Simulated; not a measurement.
# SmO6C3H3, PBE: a self-consistent calculation at fixed positions

Program: an electronic-structure code (development build), plane waves with its own PAW datasets. The cell is strained, with displaced atoms. It was generated, and needn't be a real material.

## Input

Lengths are in Å, energies in eV and positions fractional. Keys for the starting density, mixing and convergence are left out.

```yaml
crystal:
  lattice:
    - [5.184763, 3.02645, 1.406497]
    - [-5.20486, 3.087052, 1.347934]
    - [0.042434, -6.05377, 1.241569]
  atoms:
    - { symbol: Sm, position: [0.846808, 0.852479, 0.849137] }
    - { symbol: O, position: [0.950853, 0.555249, 0.95958] }
    - { symbol: O, position: [0.949062, 0.944306, 0.562083] }
    - { symbol: O, position: [0.561531, 0.962833, 0.962913] }
    - { symbol: O, position: [0.270287, 0.523281, 0.272171] }
    - { symbol: O, position: [0.242214, 0.237849, 0.501192] }
    - { symbol: O, position: [0.528847, 0.271684, 0.262261] }
    - { symbol: C, position: [0.239734, 0.710109, 0.242053] }
    - { symbol: C, position: [0.255254, 0.251581, 0.704145] }
    - { symbol: C, position: [0.688172, 0.225968, 0.217277] }
    - { symbol: H, position: [0.486507, 0.997857, 0.482302] }
    - { symbol: H, position: [0.476167, 0.482548, 0.992124] }
    - { symbol: H, position: [0.982425, 0.471407, 0.476362] }
kpoints:
  mp_grid: { grid: [5, 5, 5], shift: [0.0, 0.5, 0.5] }
magnetization:
  spin_polarized: false
scf:
  occupations: { method: fermi_dirac }
  lower_state_search: "off"
hamiltonian:
  pseudopotentials: { kind: paw }
  xc: pbe
basis:
  ecutwfc: 420
```

## Result

- Free energy: -12446.6151 eV per cell, -957.4319 eV per atom (its zero depends on the PAW datasets)
- Energy extrapolated to zero smearing: -12446.2558 eV per cell
- Valence electrons: 67
- k-points at the start of the run: 63
- Spin: not polarised

Electrons near each atom are the smooth valence density's integral over a sphere (radii in Å: Sm 1.40, O 0.95, C 1.06, H 0.66). The spheres may overlap, only waves up to 11 Å⁻¹ are summed, and the values aren't ionic charges.

| Atom | Electrons |
|---|---|
| Sm 1 | 13.58 |
| O 2 | 5.97 |
| O 3 | 5.74 |
| O 4 | 6.16 |
| O 5 | 5.89 |
| O 6 | 6.09 |
| O 7 | 6.04 |
| C 8 | 5.40 |
| C 9 | 5.39 |
| C 10 | 6.22 |
| H 11 | 0.91 |
| H 12 | 0.93 |
| H 13 | 0.89 |

Long-wave Fourier components of the smooth valence density, as its integral over the cell times exp(-iG·r), in electrons:

| h k l | d, Å | Re | Im |
|---|---|---|---|
| 0 1 -1 | 5.269 | 10.6 | -1.12 |
| 1 0 -1 | 5.215 | 10.1 | 0.47 |
| 1 -1 0 | 5.194 | 10.4 | -0.23 |
| 1 0 0 | 3.683 | 3.83 | 1.60 |
| 0 1 0 | 3.662 | 4.72 | 0.80 |
| 0 0 1 | 3.618 | 4.04 | -0.04 |
| 1 1 -1 | 3.048 | -8.41 | 14.7 |
| 1 1 -2 | 3.036 | -6.61 | -1.85 |
| 1 -2 1 | 3.023 | -4.64 | -0.25 |
| 2 -1 -1 | 2.993 | -4.31 | 1.67 |
| 1 -1 1 | 2.990 | -9.64 | 13.6 |
| 1 -1 -1 | 2.948 | -9.11 | -13.4 |
| 0 2 -2 | 2.635 | 16.2 | -1.71 |
| 2 0 -1 | 2.630 | 13.8 | -0.56 |

This state isn't known to be the ground state.
